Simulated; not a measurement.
# Au4Yb2, r2SCAN +U: a self-consistent calculation at fixed positions

Program: an electronic-structure code (development build), plane waves with its own PAW datasets. The cell matches entry 1510477 of the Crystallography Open Database, at 0.993 times its volume per atom.

## Input

Lengths are in Å, energies in eV and positions fractional. Keys for the starting density, mixing and convergence are left out.

```yaml
crystal:
  lattice:
    - [0.0, 3.62457385, 0.0]
    - [1.81228692, -1.81228692, 4.43099913]
    - [-3.62457385, 0.0, 8.86199825]
  atoms:
    - { symbol: Au, position: [0.1665, 0.333, 0.1665] }
    - { symbol: Au, position: [0.6665, 0.333, 0.6665] }
    - { symbol: Au, position: [0.3335, 0.667, 0.3335] }
    - { symbol: Au, position: [0.8335, 0.667, 0.8335] }
    - { symbol: Yb, position: [0.0, 0.0, 0.0] }
    - { symbol: Yb, position: [0.5, 0.0, 0.5] }
kpoints:
  mp_grid: { grid: [6, 5, 3], shift: [0.0, 0.5, 0.5] }
magnetization:
  spin_polarized: true
scf:
  occupations: { method: cold, width: 0.0118 }
hamiltonian:
  pseudopotentials: { kind: paw }
  xc: r2scan
  hubbard:
    projectors: all-electron-ortho-atomic
    sites: [{ species: Yb, l: f, u_eff: 4.43 }]
basis:
  ecutwfc: 500
```

## Result

- Free energy: -80269.3589 eV per cell, -13378.2265 eV per atom (its zero depends on the PAW datasets)
- Energy extrapolated to zero smearing: -80269.3589 eV per cell
- Valence electrons: 124
- k-points at the start of the run: 46 (the crystal's symmetry wasn't imposed)
- Spin: collinear, with every site's spin moment under 0.01 μB

Electrons near each atom are the smooth valence density's integral over a sphere (radii in Å: Au 1.40, Yb 1.40). The spheres may overlap, only waves up to 11 Å⁻¹ are summed, and the values aren't ionic charges.

| Atom | Electrons |
|---|---|
| Au 1 | 17.97 |
| Au 2 | 17.97 |
| Au 3 | 17.97 |
| Au 4 | 17.97 |
| Yb 5 | 22.28 |
| Yb 6 | 22.28 |

Long-wave Fourier components of the smooth valence density, as its integral over the cell times exp(-iG·r), in electrons:

| h k l | d, Å | Re | Im |
|---|---|---|---|
| 0 1 2 | 4.431 | 9.16 | 0.00 |
| 1 0 1 | 3.355 | 9.48 | 0.00 |
| 1 -1 -1 | 3.355 | 9.48 | 0.00 |
| 0 1 0 | 3.355 | 9.47 | 0.00 |
| 0 0 2 | 3.355 | 9.47 | 0.00 |
| 1 0 -1 | 2.563 | 69.9 | 0.00 |
| 1 -1 1 | 2.563 | 69.9 | 0.00 |
| 1 1 3 | 2.290 | 62.0 | 0.00 |
| 0 2 2 | 2.290 | 62.0 | 0.00 |
| 1 -2 -3 | 2.290 | 62.0 | 0.00 |
| 0 1 4 | 2.290 | 62.0 | 0.00 |
| 1 1 1 | 2.219 | 9.91 | 0.00 |
| 1 -1 -3 | 2.219 | 9.92 | 0.00 |
| 1 -2 -1 | 2.219 | 9.91 | 0.00 |

This state isn't known to be the ground state.
